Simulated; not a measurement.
# Ba3As4Li4, r2SCAN: a self-consistent calculation at fixed positions

Program: an electronic-structure code (development build), plane waves with its own PAW datasets. The cell is strained, with displaced atoms. It was generated, and needn't be a real material.

## Input

Lengths are in Å, energies in eV and positions fractional. Keys for the starting density, mixing and convergence are left out.

```yaml
crystal:
  lattice:
    - [0.089688, 7.359552, 0.085848]
    - [4.762441, 0.058805, 0.083854]
    - [2.28662, 3.615576, -7.991974]
  atoms:
    - { symbol: Ba, position: [0.018004, 0.982832, 0.02047] }
    - { symbol: Ba, position: [0.615923, 0.127367, 0.73985] }
    - { symbol: Ba, position: [0.348477, 0.916943, 0.227651] }
    - { symbol: As, position: [0.695058, 0.542453, 0.014882] }
    - { symbol: As, position: [0.331515, 0.471347, 0.003945] }
    - { symbol: As, position: [0.219042, 0.268214, 0.53358] }
    - { symbol: As, position: [0.792847, 0.783421, 0.411658] }
    - { symbol: Li, position: [0.66049, 0.333582, 0.363703] }
    - { symbol: Li, position: [0.031904, 0.343529, 0.339777] }
    - { symbol: Li, position: [0.402988, 0.720536, 0.63532] }
    - { symbol: Li, position: [0.966893, 0.723919, 0.666628] }
kpoints:
  mp_grid: { grid: [3, 4, 3], shift: [0.5, 0.0, 0.0] }
magnetization:
  spin_polarized: false
scf:
  occupations: { method: fermi_dirac }
  lower_state_search: "off"
hamiltonian:
  pseudopotentials: { kind: paw }
  xc: r2scan
basis:
  ecutwfc: 500
```

## Result

- Free energy: -38182.6738 eV per cell, -3471.1522 eV per atom (its zero depends on the PAW datasets)
- Energy extrapolated to zero smearing: -38182.6465 eV per cell
- Valence electrons: 102
- k-points at the start of the run: 19
- Spin: not polarised

Electrons near each atom are the smooth valence density's integral over a sphere (radii in Å: Ba 1.40, As 1.40, Li 1.40). The spheres may overlap, only waves up to 11 Å⁻¹ are summed, and the values aren't ionic charges.

| Atom | Electrons |
|---|---|
| Ba 1 | 7.38 |
| Ba 2 | 7.37 |
| Ba 3 | 7.42 |
| As 4 | 13.97 |
| As 5 | 14.12 |
| As 6 | 13.97 |
| As 7 | 14.08 |
| Li 8 | 2.63 |
| Li 9 | 2.69 |
| Li 10 | 2.51 |
| Li 11 | 2.48 |

Long-wave Fourier components of the smooth valence density, as its integral over the cell times exp(-iG·r), in electrons:

| h k l | d, Å | Re | Im |
|---|---|---|---|
| 0 0 1 | 8.072 | 4.73 | -7.20 |
| 1 0 0 | 6.752 | -6.07 | -0.61 |
| 1 0 1 | 6.638 | -8.92 | -3.11 |
| 0 1 0 | 4.608 | -11.1 | 0.83 |
| 0 1 1 | 4.523 | -6.98 | 3.09 |
| 1 0 -1 | 4.391 | -13.1 | 3.40 |
| 1 0 2 | 4.297 | -12.7 | -1.41 |
| 1 1 1 | 4.040 | 19.7 | -1.98 |
| 0 0 2 | 4.036 | 32.2 | -0.28 |
| 1 -1 0 | 3.953 | 30.3 | -1.35 |
| 2 0 1 | 3.678 | 14.5 | 8.29 |
| 1 1 0 | 3.675 | -11.7 | 2.87 |
| 0 1 -1 | 3.627 | -24.2 | 3.71 |
| 1 -1 1 | 3.573 | -3.73 | -9.13 |

This state isn't known to be the ground state.
